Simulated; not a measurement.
# InNSc3, LDA: a self-consistent calculation at fixed positions

Program: an electronic-structure code (development build), plane waves with its own PAW datasets. The cell is a slab in vacuum. It was generated, and needn't be a real material.

## Input

Lengths are in Å, energies in eV and positions fractional. Keys for the starting density, mixing and convergence are left out.

```yaml
crystal:
  lattice:
    - [4.537251, 0.0, 0.0]
    - [0.008411, 6.383698, 0.0]
    - [0.0, 0.0, 16.29502577]
  atoms:
    - { symbol: In, position: [0.988743, 0.885575, 0.44643857] }
    - { symbol: "N", position: [0.511527, 0.370874, 0.4484001] }
    - { symbol: Sc, position: [0.522519, 0.114762, 0.55356143] }
    - { symbol: Sc, position: [0.993334, 0.371846, 0.45059802] }
    - { symbol: Sc, position: [0.506242, 0.634714, 0.54533227] }
kpoints:
  mp_grid: { grid: [4, 3, 1], shift: [0.0, 0.5, 0.0] }
magnetization:
  spin_polarized: false
scf:
  occupations: { method: fermi_dirac }
hamiltonian:
  pseudopotentials: { kind: paw }
  xc: lda
basis:
  ecutwfc: 420
efield:
  axis: 3
  dipole_correction: true
```

## Result

- Free energy: -12096.2022 eV per cell, -2419.2404 eV per atom (its zero depends on the PAW datasets)
- Energy extrapolated to zero smearing: -12096.0918 eV per cell
- Valence electrons: 51
- k-points at the start of the run: 7
- Spin: not polarised

Electrons near each atom are the smooth valence density's integral over a sphere (radii in Å: In 1.40, N 1.02, Sc 1.40). The spheres may overlap, only waves up to 11 Å⁻¹ are summed, and the values aren't ionic charges.

| Atom | Electrons |
|---|---|
| In 1 | 11.44 |
| N 2 | 4.63 |
| Sc 3 | 9.40 |
| Sc 4 | 9.49 |
| Sc 5 | 9.42 |

Long-wave Fourier components of the smooth valence density, as its integral over the cell times exp(-iG·r), in electrons:

| h k l | d, Å | Re | Im |
|---|---|---|---|
| 0 0 1 | 16.295 | -47.3 | -2.54 |
| 0 0 2 | 8.148 | 37.6 | 4.62 |
| 0 1 0 | 6.384 | -0.36 | -1.84 |
| 0 1 1 | 5.944 | -0.04 | 2.39 |
| 0 1 -1 | 5.944 | 1.08 | 1.00 |
| 0 0 3 | 5.432 | -24.6 | -5.79 |
| 0 1 2 | 5.025 | 0.27 | -2.59 |
| 0 1 -2 | 5.025 | -2.05 | 0.02 |
| 1 0 0 | 4.537 | -2.39 | 2.88 |
| 1 0 1 | 4.371 | 2.33 | -11.5 |
| 1 0 -1 | 4.371 | 2.36 | 6.09 |
| 0 1 3 | 4.137 | -0.45 | 2.41 |
| 0 1 -3 | 4.137 | 3.08 | -1.06 |
| 0 0 4 | 4.074 | 11.2 | 5.86 |

This state isn't known to be the ground state.
